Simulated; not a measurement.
# Ba2Sb2Li2, PBE: a self-consistent calculation at fixed positions

Program: an electronic-structure code (development build), plane waves with its own PAW datasets. The cell matches entry 2200086 of the Crystallography Open Database, at 1.040 times its volume per atom.

## Input

Lengths are in Å, energies in eV and positions fractional. Keys for the starting density, mixing and convergence are left out.

```yaml
crystal:
  lattice:
    - [4.962835, 0.0, 0.0]
    - [-2.481418, 4.297946, 0.0]
    - [0.0, 0.0, 9.132946]
  atoms:
    - { symbol: Ba, position: [0.0, 0.0, 0.0] }
    - { symbol: Ba, position: [0.0, 0.0, 0.5] }
    - { symbol: Sb, position: [0.6667, 0.3333, 0.25] }
    - { symbol: Sb, position: [0.3334, 0.6667, 0.75] }
    - { symbol: Li, position: [0.3333, 0.6667, 0.25] }
    - { symbol: Li, position: [0.6666, 0.3333, 0.75] }
kpoints:
  mp_grid: { grid: [4, 4, 2], shift: [0.0, 0.0, 0.0] }
magnetization:
  spin_polarized: false
scf:
  occupations: { method: fermi_dirac }
  lower_state_search: "off"
hamiltonian:
  pseudopotentials: { kind: paw }
  xc: pbe
basis:
  ecutwfc: 420
```

## Result

- Free energy: -25283.1959 eV per cell, -4213.8660 eV per atom (its zero depends on the PAW datasets)
- Energy extrapolated to zero smearing: -25283.1934 eV per cell
- Valence electrons: 56
- k-points at the start of the run: 14
- Spin: not polarised

Electrons near each atom are the smooth valence density's integral over a sphere (radii in Å: Ba 1.40, Sb 1.40, Li 1.40). The spheres may overlap, only waves up to 11 Å⁻¹ are summed, and the values aren't ionic charges.

| Atom | Electrons |
|---|---|
| Ba 1 | 7.34 |
| Ba 2 | 7.34 |
| Sb 3 | 13.17 |
| Sb 4 | 13.17 |
| Li 5 | 2.60 |
| Li 6 | 2.60 |

Long-wave Fourier components of the smooth valence density, as its integral over the cell times exp(-iG·r), in electrons:

| h k l | d, Å | Re | Im |
|---|---|---|---|
| 0 0 2 | 4.566 | -16.3 | 0.00 |
| 0 1 0 | 4.298 | -2.48 | 0.00 |
| 1 0 0 | 4.298 | -2.48 | 0.00 |
| 1 -1 0 | 4.298 | -2.48 | 0.00 |
| 0 1 1 | 3.889 | -15.1 | 0.00 |
| 0 1 -1 | 3.889 | 15.1 | 0.00 |
| 1 0 1 | 3.889 | 15.1 | -0.01 |
| 1 0 -1 | 3.889 | -15.1 | 0.01 |
| 1 -1 1 | 3.889 | -15.1 | 0.01 |
| 1 -1 -1 | 3.889 | 15.1 | -0.01 |
| 0 1 2 | 3.130 | 18.4 | 0.00 |
| 0 1 -2 | 3.130 | 18.4 | 0.00 |
| 1 0 2 | 3.130 | 18.5 | 0.00 |
| 1 0 -2 | 3.130 | 18.5 | 0.00 |

This state isn't known to be the ground state.
